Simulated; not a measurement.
# CsAs, r2SCAN: a self-consistent calculation at fixed positions

Program: an electronic-structure code (development build), plane waves with its own PAW datasets. The cell is a known structure type with other elements put in, at an estimated volume. It was generated, and needn't be a real material.

## Input

Lengths are in Å, energies in eV and positions fractional. Keys for the starting density, mixing and convergence are left out.

```yaml
crystal:
  lattice:
    - [0.0, 3.239707, 3.239707]
    - [3.239707, 0.0, 3.239707]
    - [3.239707, 3.239707, 0.0]
  atoms:
    - { symbol: Cs, position: [0.0, 0.0, 0.0] }
    - { symbol: As, position: [0.5, 0.5, 0.5] }
kpoints:
  mp_grid: { grid: [5, 5, 5], shift: [0.0, 0.0, 0.0] }
magnetization:
  spin_polarized: false
scf:
  occupations: { method: fermi_dirac, width: 0.0113 }
  lower_state_search: "off"
hamiltonian:
  pseudopotentials: { kind: paw }
  xc: r2scan
basis:
  ecutwfc: 500
```

## Result

- Free energy: -10548.8711 eV per cell, -5274.4356 eV per atom (its zero depends on the PAW datasets)
- Energy extrapolated to zero smearing: -10548.8675 eV per cell
- Valence electrons: 24
- k-points at the start of the run: 10
- Spin: not polarised

Electrons near each atom are the smooth valence density's integral over a sphere (radii in Å: Cs 1.40, As 1.40). The spheres may overlap, only waves up to 11 Å⁻¹ are summed, and the values aren't ionic charges.

| Atom | Electrons |
|---|---|
| Cs 1 | 6.73 |
| As 2 | 13.83 |

Long-wave Fourier components of the smooth valence density, as its integral over the cell times exp(-iG·r), in electrons:

| h k l | d, Å | Re | Im |
|---|---|---|---|
| 0 0 1 | 3.741 | -7.15 | 0.00 |
| 0 1 0 | 3.741 | -7.15 | 0.00 |
| 1 0 0 | 3.741 | -7.15 | 0.00 |
| 1 1 1 | 3.741 | -7.15 | 0.00 |
| 0 1 1 | 3.240 | 14.0 | 0.00 |
| 1 0 1 | 3.240 | 14.0 | 0.00 |
| 1 1 0 | 3.240 | 14.0 | 0.00 |
| 0 1 -1 | 2.291 | 9.41 | 0.00 |
| 1 0 -1 | 2.291 | 9.41 | 0.00 |
| 1 1 2 | 2.291 | 9.41 | 0.00 |
| 1 2 1 | 2.291 | 9.41 | 0.00 |
| 1 -1 0 | 2.291 | 9.41 | 0.00 |
| 2 1 1 | 2.291 | 9.41 | 0.00 |
| 0 1 2 | 1.954 | -6.45 | 0.00 |

This state isn't known to be the ground state.
